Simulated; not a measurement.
# Pt, a composed functional: a self-consistent calculation at fixed positions

Program: an electronic-structure code (development build), plane waves with its own PAW datasets. The system is an isolated atom, molecule or cluster in a periodic box.

## Input

Lengths are in Å, energies in eV and positions fractional. Keys for the starting density, mixing and convergence are left out.

```yaml
crystal:
  lattice:
    - [10.161978, 0.0, 0.0]
    - [0.0, 10.153067, 0.0]
    - [0.0, 0.0, 9.241397]
  atoms:
    - { symbol: Pt, position: [0.029022, 0.861972, 0.115858] }
kpoints:
  mp_grid: { grid: [1, 1, 1], shift: [0.0, 0.0, 0.0] }
magnetization:
  spin_polarized: false
scf:
  occupations: { method: fermi_dirac, width: 0.0725 }
  lower_state_search: "off"
hamiltonian:
  pseudopotentials: { kind: paw }
  xc: { exchange: r2scan, correlation: pbesol }
basis:
  ecutwfc: 500
```

## Result

- Free energy: -12543.8820 eV per cell, -12543.8820 eV per atom (its zero depends on the PAW datasets)
- Energy extrapolated to zero smearing: -12543.7888 eV per cell
- Valence electrons: 18
- k-points at the start of the run: 1
- Spin: not polarised

Electrons near each atom are the smooth valence density's integral over a sphere (radii in Å: Pt 1.40). The spheres may overlap, only waves up to 11 Å⁻¹ are summed, and the values aren't ionic charges.

| Atom | Electrons |
|---|---|
| Pt 1 | 16.63 |

Long-wave Fourier components of the smooth valence density, as its integral over the cell times exp(-iG·r), in electrons:

| h k l | d, Å | Re | Im |
|---|---|---|---|
| 1 0 0 | 10.162 | 16.9 | -3.11 |
| 0 1 0 | 10.153 | 11.1 | 13.1 |
| 0 0 1 | 9.241 | 12.7 | -11.3 |
| 1 1 0 | 7.183 | 12.7 | 10.4 |
| 1 -1 0 | 7.183 | 8.16 | -14.2 |
| 1 0 1 | 6.837 | 9.95 | -12.8 |
| 1 0 -1 | 6.837 | 13.9 | 8.42 |
| 0 1 1 | 6.834 | 16.1 | 2.25 |
| 0 1 -1 | 6.834 | -0.40 | 16.2 |
| 1 1 1 | 5.671 | 15.5 | -0.67 |
| 1 1 -1 | 5.671 | 2.44 | 15.3 |
| 1 -1 1 | 5.671 | -3.18 | -15.2 |
| 1 -1 -1 | 5.671 | 14.7 | -4.90 |
| 2 0 0 | 5.081 | 14.0 | -5.34 |

This state isn't known to be the ground state.
